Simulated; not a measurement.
# O, a composed functional: a self-consistent calculation at fixed positions

Program: an electronic-structure code (development build), plane waves with its own PAW datasets. The system is an isolated atom, molecule or cluster in a periodic box.

## Input

Lengths are in Å, energies in eV and positions fractional. Keys for the starting density, mixing and convergence are left out.

```yaml
crystal:
  lattice:
    - [11.551359, 0.0, 0.0]
    - [0.0, 9.727869, 0.0]
    - [0.0, 0.0, 8.819816]
  atoms:
    - { symbol: O, position: [0.803414, 0.697144, 0.238744] }
kpoints:
  mp_grid: { grid: [1, 1, 1], shift: [0.0, 0.0, 0.0] }
magnetization:
  spin_polarized: false
scf:
  occupations: { method: gaussian, width: 0.1959 }
  lower_state_search: "off"
hamiltonian:
  pseudopotentials: { kind: paw }
  xc:
    exchange: { pbe: { weight: 1.0, kappa: 0.473, mu: 0.1855 } }
    correlation: pbe
basis:
  ecutwfc: 420
```

## Result

- Free energy: -555.6198 eV per cell, -555.6198 eV per atom (its zero depends on the PAW datasets)
- Energy extrapolated to zero smearing: -555.4687 eV per cell
- Valence electrons: 6
- k-points at the start of the run: 1
- Spin: not polarised

Electrons near each atom are the smooth valence density's integral over a sphere (radii in Å: O 0.95). The spheres may overlap, only waves up to 11 Å⁻¹ are summed, and the values aren't ionic charges.

| Atom | Electrons |
|---|---|
| O 1 | 5.00 |

Long-wave Fourier components of the smooth valence density, as its integral over the cell times exp(-iG·r), in electrons:

| h k l | d, Å | Re | Im |
|---|---|---|---|
| 1 0 0 | 11.551 | 1.92 | 5.52 |
| 0 1 0 | 9.728 | -1.88 | 5.46 |
| 0 0 1 | 8.820 | 0.41 | -5.72 |
| 1 1 0 | 7.441 | -5.63 | 0.02 |
| 1 -1 0 | 7.441 | 4.42 | -3.48 |
| 1 0 1 | 7.010 | 5.39 | -1.46 |
| 1 0 -1 | 7.010 | -5.13 | 2.21 |
| 0 1 1 | 6.534 | 5.08 | 2.17 |
| 0 1 -1 | 6.534 | -5.34 | -1.43 |
| 2 0 0 | 5.776 | -4.23 | 3.36 |
| 1 1 1 | 5.687 | -0.36 | 5.37 |
| 1 1 -1 | 5.687 | -0.40 | -5.37 |
| 1 -1 1 | 5.687 | -3.03 | -4.45 |
| 1 -1 -1 | 5.687 | 3.62 | 3.98 |

This state isn't known to be the ground state.
